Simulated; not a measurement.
# La4S8Cu4, RPBE: a self-consistent calculation at fixed positions

Program: an electronic-structure code (development build), plane waves with its own PAW datasets. The cell matches entry 7222564 of the Crystallography Open Database, at 1.018 times its volume per atom.

## Input

Lengths are in Å, energies in eV and positions fractional. Keys for the starting density, mixing and convergence are left out.

```yaml
crystal:
  lattice:
    - [6.658814, 0.0, 0.0]
    - [0.0, 7.354817, 0.0]
    - [-1.058281, 0.0, 6.886941]
  atoms:
    - { symbol: La, position: [0.80688, 0.05472, 0.19758] }
    - { symbol: La, position: [0.19312, 0.55472, 0.30242] }
    - { symbol: La, position: [0.19312, 0.94528, 0.80242] }
    - { symbol: La, position: [0.80688, 0.44528, 0.69758] }
    - { symbol: S, position: [0.4147, 0.6184, 0.7194] }
    - { symbol: S, position: [0.5853, 0.1184, 0.7806] }
    - { symbol: S, position: [0.5853, 0.3816, 0.2806] }
    - { symbol: S, position: [0.4147, 0.8816, 0.2194] }
    - { symbol: Cu, position: [0.4112, 0.15223, 0.4342] }
    - { symbol: Cu, position: [0.5888, 0.65223, 0.0658] }
    - { symbol: Cu, position: [0.5888, 0.84777, 0.5658] }
    - { symbol: Cu, position: [0.4112, 0.34777, 0.9342] }
    - { symbol: S, position: [0.0873, 0.2281, 0.5015] }
    - { symbol: S, position: [0.9127, 0.7281, 0.9985] }
    - { symbol: S, position: [0.9127, 0.7719, 0.4985] }
    - { symbol: S, position: [0.0873, 0.2719, 0.0015] }
kpoints:
  mp_grid: { grid: [3, 3, 3], shift: [0.0, 0.0, 0.5] }
magnetization:
  spin_polarized: false
scf:
  occupations: { method: fermi_dirac, width: 0.1282 }
  lower_state_search: "off"
hamiltonian:
  pseudopotentials: { kind: paw }
  xc: rpbe
basis:
  ecutwfc: 420
```

## Result

- Free energy: -58827.8974 eV per cell, -3676.7436 eV per atom (its zero depends on the PAW datasets)
- Energy extrapolated to zero smearing: -58827.8959 eV per cell
- Valence electrons: 168
- k-points at the start of the run: 10
- Spin: not polarised

Electrons near each atom are the smooth valence density's integral over a sphere (radii in Å: La 1.40, S 1.32, Cu 1.40). The spheres may overlap, only waves up to 11 Å⁻¹ are summed, and the values aren't ionic charges.

| Atom | Electrons |
|---|---|
| La 1 | 8.17 |
| La 2 | 8.17 |
| La 3 | 8.17 |
| La 4 | 8.17 |
| S 5 | 5.42 |
| S 6 | 5.42 |
| S 7 | 5.42 |
| S 8 | 5.42 |
| Cu 9 | 18.54 |
| Cu 10 | 18.54 |
| Cu 11 | 18.54 |
| Cu 12 | 18.54 |
| S 13 | 5.44 |
| S 14 | 5.44 |
| S 15 | 5.44 |
| S 16 | 5.44 |

Long-wave Fourier components of the smooth valence density, as its integral over the cell times exp(-iG·r), in electrons:

| h k l | d, Å | Re | Im |
|---|---|---|---|
| 1 0 0 | 6.582 | -48.5 | 0.00 |
| 0 1 1 | 5.027 | -27.1 | 0.00 |
| 0 1 -1 | 5.027 | -27.1 | 0.00 |
| 1 1 0 | 4.904 | -23.6 | 0.00 |
| 1 -1 0 | 4.904 | 23.6 | 0.00 |
| 1 1 -1 | 4.228 | 21.2 | 0.00 |
| 1 -1 -1 | 4.228 | 21.2 | 0.00 |
| 1 1 1 | 3.797 | 32.8 | 0.00 |
| 1 -1 1 | 3.797 | 32.8 | 0.00 |
| 0 2 0 | 3.677 | -17.3 | 0.00 |
| 0 0 2 | 3.443 | 27.1 | 0.00 |
| 2 0 0 | 3.291 | 24.2 | 0.00 |
| 1 0 -2 | 3.261 | -50.9 | 0.00 |
| 0 2 1 | 3.244 | -21.8 | 0.00 |

This state isn't known to be the ground state.
